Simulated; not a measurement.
# TiInAu2, a composed functional: a self-consistent calculation at fixed positions

Program: an electronic-structure code (development build), plane waves with its own PAW datasets. The cell is strained, with displaced atoms. It was generated, and needn't be a real material.

## Input

Lengths are in Å, energies in eV and positions fractional. Keys for the starting density, mixing and convergence are left out.

```yaml
crystal:
  lattice:
    - [0.050084, 3.122313, 3.132065]
    - [3.252599, -0.108944, 3.291093]
    - [3.331457, 3.360199, -0.187802]
  atoms:
    - { symbol: Ti, position: [0.463569, 0.502124, 0.514094] }
    - { symbol: In, position: [0.961144, 0.999684, 0.99963] }
    - { symbol: Au, position: [0.286402, 0.228079, 0.235929] }
    - { symbol: Au, position: [0.735555, 0.756318, 0.768753] }
kpoints:
  mp_grid: { grid: [3, 3, 3], shift: [0, 0, 0] }
magnetization:
  spin_polarized: false
scf:
  occupations: { method: fermi_dirac, width: 0.0386 }
hamiltonian:
  pseudopotentials: { kind: paw }
  xc:
    exchange: pbe
    correlation: pbe
    exx: [{ coeff: 0.203, omega: 0.85 }, { coeff: 0.076 }]
basis:
  ecutwfc: 420
```

## Result

The hybrid ran on the mesh above. Its free energy and density were then corrected to a 5×5×5 mesh, by adding the change that a PBE run showed between the two meshes.

- Free energy: -34401.8544 eV per cell, -8600.4636 eV per atom (its zero depends on the PAW datasets)
- Valence electrons: 63
- k-points at the start of the run: 14
- Spin: not polarised

Electrons near each atom are the smooth valence density's integral over a sphere (radii in Å: Ti 1.40, In 1.40, Au 1.40). The spheres may overlap, only waves up to 11 Å⁻¹ are summed, and the values aren't ionic charges.

| Atom | Electrons |
|---|---|
| Ti 1 | 10.72 |
| In 2 | 11.73 |
| Au 3 | 18.08 |
| Au 4 | 18.05 |

Long-wave Fourier components of the smooth valence density, as its integral over the cell times exp(-iG·r), in electrons:

| h k l | d, Å | Re | Im |
|---|---|---|---|
| 0 0 1 | 3.989 | 3.51 | 0.76 |
| 0 1 0 | 3.864 | 3.02 | 0.26 |
| 1 1 1 | 3.700 | -0.56 | 1.15 |
| 1 0 0 | 3.624 | -3.82 | 0.52 |
| 1 1 0 | 3.292 | -9.78 | 4.21 |
| 1 0 1 | 3.280 | -9.61 | 5.22 |
| 0 1 1 | 3.265 | -8.94 | -1.62 |
| 0 1 -1 | 2.455 | 31.1 | 1.66 |
| 1 1 2 | 2.360 | 29.3 | 0.79 |
| 1 0 -1 | 2.325 | 28.0 | 2.22 |
| 1 2 1 | 2.312 | 28.5 | 2.30 |
| 1 -1 0 | 2.271 | 27.2 | 0.71 |
| 2 1 1 | 2.211 | 26.0 | 2.71 |
| 1 0 2 | 2.061 | -0.84 | 1.04 |

This state isn't known to be the ground state.
